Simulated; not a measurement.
# H8O8Pb8Br8, PBE: a self-consistent calculation at fixed positions

Program: an electronic-structure code (development build), plane waves with its own PAW datasets. The cell is strained, with displaced atoms. It was generated, and needn't be a real material.

## Input

Lengths are in Å, energies in eV and positions fractional. Keys for the starting density, mixing and convergence are left out.

```yaml
crystal:
  lattice:
    - [7.416226, 4.120915, -0.028816]
    - [0.051357, 8.148984, -0.015713]
    - [-0.028419, -0.019259, 10.12623]
  atoms:
    - { symbol: H, position: [0.306599, 0.480919, 0.382591] }
    - { symbol: H, position: [0.279736, 0.976571, 0.390013] }
    - { symbol: H, position: [0.206956, 0.273834, 0.886342] }
    - { symbol: H, position: [0.192106, 0.789903, 0.886291] }
    - { symbol: H, position: [0.776645, 0.246977, 0.116831] }
    - { symbol: H, position: [0.802692, 0.70948, 0.118652] }
    - { symbol: H, position: [0.717561, 0.01874, 0.619933] }
    - { symbol: H, position: [0.700593, 0.535831, 0.620238] }
    - { symbol: O, position: [0.381882, 0.441084, 0.458387] }
    - { symbol: O, position: [0.360321, 0.952342, 0.460953] }
    - { symbol: O, position: [0.122747, 0.29291, 0.959254] }
    - { symbol: O, position: [0.104207, 0.818334, 0.956847] }
    - { symbol: O, position: [0.886499, 0.178485, 0.050062] }
    - { symbol: O, position: [0.881336, 0.690861, 0.031389] }
    - { symbol: O, position: [0.620239, 0.071547, 0.532641] }
    - { symbol: O, position: [0.615691, 0.571825, 0.527075] }
    - { symbol: Pb, position: [0.201719, 0.036014, 0.088824] }
    - { symbol: Pb, position: [0.196071, 0.528446, 0.094293] }
    - { symbol: Pb, position: [0.307907, 0.218393, 0.580542] }
    - { symbol: Pb, position: [0.302403, 0.723953, 0.582388] }
    - { symbol: Pb, position: [0.703071, 0.286341, 0.412657] }
    - { symbol: Pb, position: [0.688544, 0.771935, 0.423274] }
    - { symbol: Pb, position: [0.817751, 0.477607, 0.918434] }
    - { symbol: Pb, position: [0.82339, 0.959866, 0.926517] }
    - { symbol: Br, position: [0.050338, 0.349759, 0.319093] }
    - { symbol: Br, position: [0.054265, 0.85891, 0.333286] }
    - { symbol: Br, position: [0.435017, 0.405362, 0.816457] }
    - { symbol: Br, position: [0.430728, 0.907398, 0.823565] }
    - { symbol: Br, position: [0.560245, 0.087597, 0.179547] }
    - { symbol: Br, position: [0.56771, 0.597266, 0.174784] }
    - { symbol: Br, position: [0.94464, 0.167548, 0.668356] }
    - { symbol: Br, position: [0.947098, 0.634078, 0.676573] }
kpoints:
  mp_grid: { grid: [3, 3, 2], shift: [0.5, 0.0, 0.0] }
magnetization:
  spin_polarized: false
scf:
  occupations: { method: fermi_dirac }
  lower_state_search: "off"
hamiltonian:
  pseudopotentials: { kind: paw }
  xc: pbe
basis:
  ecutwfc: 420
```

## Result

- Free energy: -122194.9564 eV per cell, -3818.5924 eV per atom (its zero depends on the PAW datasets)
- Energy extrapolated to zero smearing: -122194.9564 eV per cell
- Valence electrons: 224
- k-points at the start of the run: 10
- Spin: not polarised

Electrons near each atom are the smooth valence density's integral over a sphere (radii in Å: H 0.66, O 0.95, Pb 1.40, Br 1.40). The spheres may overlap, only waves up to 11 Å⁻¹ are summed, and the values aren't ionic charges.

| Atom | Electrons |
|---|---|
| H 1 | 1.12 |
| H 2 | 1.13 |
| H 3 | 0.99 |
| H 4 | 1.02 |
| H 5 | 0.84 |
| H 6 | 0.81 |
| H 7 | 0.71 |
| H 8 | 0.72 |
| O 9 | 5.83 |
| O 10 | 5.86 |
| O 11 | 5.82 |
| O 12 | 5.86 |
| O 13 | 5.73 |
| O 14 | 5.76 |
| O 15 | 5.67 |
| O 16 | 5.72 |
| Pb 17 | 11.84 |
| Pb 18 | 11.76 |
| Pb 19 | 11.84 |
| Pb 20 | 11.83 |
| Pb 21 | 11.82 |
| Pb 22 | 11.86 |
| Pb 23 | 11.85 |
| Pb 24 | 11.99 |
| Br 25 | 6.06 |
| Br 26 | 6.06 |
| Br 27 | 6.05 |
| Br 28 | 6.06 |
| Br 29 | 6.06 |
| Br 30 | 6.06 |
| Br 31 | 6.05 |
| Br 32 | 6.06 |

Long-wave Fourier components of the smooth valence density, as its integral over the cell times exp(-iG·r), in electrons:

| h k l | d, Å | Re | Im |
|---|---|---|---|
| 0 0 1 | 10.126 | -1.52 | -2.58 |
| 1 0 0 | 7.390 | 3.30 | -1.50 |
| 1 1 0 | 7.174 | -1.48 | -3.98 |
| 0 1 0 | 7.098 | -0.10 | -0.23 |
| 1 0 -1 | 5.985 | 40.9 | -0.40 |
| 1 0 1 | 5.954 | 44.1 | 1.71 |
| 1 1 -1 | 5.871 | -1.73 | 3.65 |
| 1 1 1 | 5.837 | -3.05 | 0.63 |
| 0 1 -1 | 5.814 | 3.19 | 1.36 |
| 0 1 1 | 5.811 | 0.09 | 0.45 |
| 0 0 2 | 5.063 | 57.6 | -0.57 |
| 2 1 0 | 4.240 | 0.99 | 0.70 |
| 1 -1 0 | 4.193 | 2.53 | -2.53 |
| 1 0 -2 | 4.188 | 35.2 | 1.23 |

This state isn't known to be the ground state.
